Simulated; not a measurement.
# NiO2Ag2, r2SCAN with spin-orbit coupling: a self-consistent calculation at fixed positions

Program: an electronic-structure code (development build), plane waves with its own PAW datasets. The cell matches entry 1509682 of the Crystallography Open Database, at 1.001 times its volume per atom.

## Input

Lengths are in Å, energies in eV and positions fractional. Keys for the starting density, mixing and convergence are left out.

```yaml
crystal:
  lattice:
    - [0.0, 2.915784, 0.0]
    - [2.525166, -1.457892, 0.0]
    - [-0.841715, 1.457892, -8.032986]
  atoms:
    - { symbol: Ni, position: [0.0, 0.0, 0.0], spin: 2, spin_axis: [0.0, 1.0, 0.0] }
    - { symbol: O, position: [0.3894, 0.6521, 0.8733] }
    - { symbol: O, position: [0.6106, 0.3479, 0.1267] }
    - { symbol: Ag, position: [0.7911, 0.22333, 0.64113] }
    - { symbol: Ag, position: [0.2089, 0.77667, 0.35887] }
kpoints:
  mp_grid: { grid: [7, 7, 3], shift: [0.5, 0.5, 0.5] }
magnetization:
  noncollinear: true
  spin_orbit: true
scf:
  occupations: { method: gaussian, width: 0.0122 }
hamiltonian:
  pseudopotentials: { kind: paw_fr }
  xc: r2scan
basis:
  ecutwfc: 500
```

## Result

- Free energy: -22171.2189 eV per cell, -4434.2438 eV per atom (its zero depends on the PAW datasets)
- Energy extrapolated to zero smearing: -22171.2189 eV per cell
- Valence electrons: 68
- k-points at the start of the run: 74
- Spin: spinor wavefunctions
- Total spin moment of the cell: about (0.0, 1.0, 0.0) μB

Electrons near each atom are the smooth valence density's integral over a sphere (radii in Å: Ni 1.38, O 0.95, Ag 1.40). The spheres may overlap, only waves up to 11 Å⁻¹ are summed, and the values aren't ionic charges. The spin moments are the program's own, under a smooth weight round each atom that overlaps its neighbours', so an atom can show some of a neighbour's spin and they needn't add up to the total.

| Atom | Electrons | Spin moment (x, y, z), μB |
|---|---|---|
| Ni 1 | 18.31 | 0.00, 0.97, 0.00 |
| O 2 | 5.66 | 0.00, 0.10, 0.00 |
| O 3 | 5.66 | 0.00, 0.10, 0.00 |
| Ag 4 | 18.05 | 0.00, 0.00, 0.00 |
| Ag 5 | 18.05 | 0.00, 0.00, 0.00 |

Long-wave Fourier components of the smooth valence density, as the integral over the cell of the density times exp(-iG·r), in electrons:

| h k l | d, Å | Re | Im |
|---|---|---|---|
| 0 0 1 | 8.033 | 2.69 | 0.00 |
| 0 0 2 | 4.016 | 8.95 | 0.00 |
| 0 0 3 | 2.678 | 27.1 | 0.00 |
| 0 1 0 | 2.511 | 11.4 | 0.00 |
| 1 0 0 | 2.511 | 11.9 | 0.00 |
| 1 -1 1 | 2.511 | 11.9 | 0.00 |
| 0 1 -1 | 2.471 | -5.17 | 0.00 |
| 1 0 1 | 2.471 | -8.02 | 0.00 |
| 1 -1 0 | 2.471 | -8.02 | 0.00 |
| 0 1 1 | 2.329 | 17.8 | 0.00 |
| 1 0 -1 | 2.329 | 16.4 | 0.00 |
| 1 -1 2 | 2.329 | 16.3 | 0.00 |
| 0 1 -2 | 2.237 | 35.1 | 0.00 |
| 1 0 2 | 2.237 | 33.3 | 0.00 |

This state isn't known to be the ground state.
